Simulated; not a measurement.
# Ba2F2Ni2Sb2, r2SCAN: a self-consistent calculation at fixed positions

Program: an electronic-structure code (development build), plane waves with its own PAW datasets. The cell is a known structure type with other elements put in, at an estimated volume. It was generated, and needn't be a real material.

## Input

Lengths are in Å, energies in eV and positions fractional. Keys for the starting density, mixing and convergence are left out.

```yaml
crystal:
  lattice:
    - [4.39209085, 0.0, 0.0]
    - [0.0, 4.39209085, 0.0]
    - [0.0, 0.0, 9.67698929]
  atoms:
    - { symbol: Ba, position: [0.75, 0.75, 0.35079] }
    - { symbol: Ba, position: [0.25, 0.25, 0.64921] }
    - { symbol: F, position: [0.25, 0.75, 0.5] }
    - { symbol: F, position: [0.75, 0.25, 0.5] }
    - { symbol: Ni, position: [0.25, 0.75, 0.0] }
    - { symbol: Ni, position: [0.75, 0.25, 0.0] }
    - { symbol: Sb, position: [0.25, 0.25, 0.16604] }
    - { symbol: Sb, position: [0.75, 0.75, 0.83396] }
kpoints:
  mp_grid: { grid: [4, 4, 2], shift: [0.0, 0.0, 0.0] }
magnetization:
  spin_polarized: true
scf:
  occupations: { method: fermi_dirac }
hamiltonian:
  pseudopotentials: { kind: paw }
  xc: r2scan
basis:
  ecutwfc: 500
```

## Result

- Free energy: -38245.9293 eV per cell, -4780.7412 eV per atom (its zero depends on the PAW datasets)
- Energy extrapolated to zero smearing: -38245.8563 eV per cell
- Valence electrons: 100
- k-points at the start of the run: 12
- Spin: collinear
- Total spin moment of the cell: about 2.1 μB

Electrons near each atom are the smooth valence density's integral over a sphere (radii in Å: Ba 1.40, F 0.96, Ni 1.38, Sb 1.40). The spheres may overlap, only waves up to 11 Å⁻¹ are summed, and the values aren't ionic charges. The spin moments are the program's own, from other spheres that don't overlap.

| Atom | Electrons | Spin moment, μB |
|---|---|---|
| Ba 1 | 7.35 | 0.01 |
| Ba 2 | 7.35 | 0.01 |
| F 3 | 6.74 | 0.01 |
| F 4 | 6.74 | 0.01 |
| Ni 5 | 17.28 | 0.78 |
| Ni 6 | 17.28 | 0.78 |
| Sb 7 | 13.15 | 0.09 |
| Sb 8 | 13.15 | 0.09 |

Long-wave Fourier components of the smooth valence density, as its integral over the cell times exp(-iG·r), in electrons:

| h k l | d, Å | Re | Im |
|---|---|---|---|
| 0 0 1 | 9.677 | 25.0 | 0.00 |
| 0 0 2 | 4.838 | 29.3 | 0.00 |
| 0 1 1 | 3.999 | -10.5 | 0.00 |
| 0 1 -1 | 3.999 | 10.5 | 0.00 |
| 1 0 1 | 3.999 | -10.5 | 0.00 |
| 1 0 -1 | 3.999 | 10.5 | 0.00 |
| 0 1 2 | 3.252 | -23.9 | 0.00 |
| 0 1 -2 | 3.252 | 23.9 | 0.00 |
| 1 0 2 | 3.252 | -23.9 | 0.00 |
| 1 0 -2 | 3.252 | 23.9 | 0.00 |
| 0 0 3 | 3.226 | 5.03 | 0.00 |
| 1 1 0 | 3.106 | 13.4 | 0.00 |
| 1 -1 0 | 3.106 | -13.4 | 0.00 |
| 1 1 1 | 2.957 | 11.1 | 0.00 |

This state isn't known to be the ground state.
